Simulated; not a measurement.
# Cl, a composed functional: a self-consistent calculation at fixed positions

Program: an electronic-structure code (development build), plane waves with its own PAW datasets. The system is an isolated atom, molecule or cluster in a periodic box.

## Input

Lengths are in Å, energies in eV and positions fractional. Keys for the starting density, mixing and convergence are left out.

```yaml
crystal:
  lattice:
    - [10.086826, 0.0, 0.0]
    - [0.0, 9.203366, 0.0]
    - [0.0, 0.0, 8.743231]
  atoms:
    - { symbol: Cl, position: [0.568461, 0.439855, 0.815308] }
kpoints:
  mp_grid: { grid: [1, 1, 1], shift: [0.0, 0.0, 0.0] }
magnetization:
  spin_polarized: false
scf:
  occupations: { method: fermi_dirac }
  lower_state_search: "off"
hamiltonian:
  pseudopotentials: { kind: paw }
  xc: { exchange: r2scan, correlation: pbe }
basis:
  ecutwfc: 500
```

## Result

- Free energy: -1081.7962 eV per cell, -1081.7962 eV per atom (its zero depends on the PAW datasets)
- Energy extrapolated to zero smearing: -1081.6610 eV per cell
- Valence electrons: 7
- k-points at the start of the run: 1
- Spin: not polarised

Electrons near each atom are the smooth valence density's integral over a sphere (radii in Å: Cl 1.28). The spheres may overlap, only waves up to 11 Å⁻¹ are summed, and the values aren't ionic charges.

| Atom | Electrons |
|---|---|
| Cl 1 | 5.85 |

Long-wave Fourier components of the smooth valence density, as its integral over the cell times exp(-iG·r), in electrons:

| h k l | d, Å | Re | Im |
|---|---|---|---|
| 1 0 0 | 10.087 | -5.96 | 2.73 |
| 0 1 0 | 9.203 | -6.01 | -2.39 |
| 0 0 1 | 8.743 | 2.56 | 5.88 |
| 1 1 0 | 6.799 | 6.05 | -0.32 |
| 1 -1 0 | 6.799 | 4.19 | -4.38 |
| 1 0 1 | 6.607 | -4.47 | -4.01 |
| 1 0 -1 | 6.607 | 0.12 | 6.01 |
| 0 1 1 | 6.339 | -0.19 | -5.93 |
| 0 1 -1 | 6.339 | -4.20 | 4.18 |
| 1 1 1 | 5.367 | 2.48 | 4.97 |
| 1 1 -1 | 5.367 | 1.95 | -5.21 |
| 1 -1 1 | 5.367 | 5.22 | 1.92 |
| 1 -1 -1 | 5.367 | -2.15 | -5.12 |
| 2 0 0 | 5.043 | 3.52 | -4.09 |

This state isn't known to be the ground state.
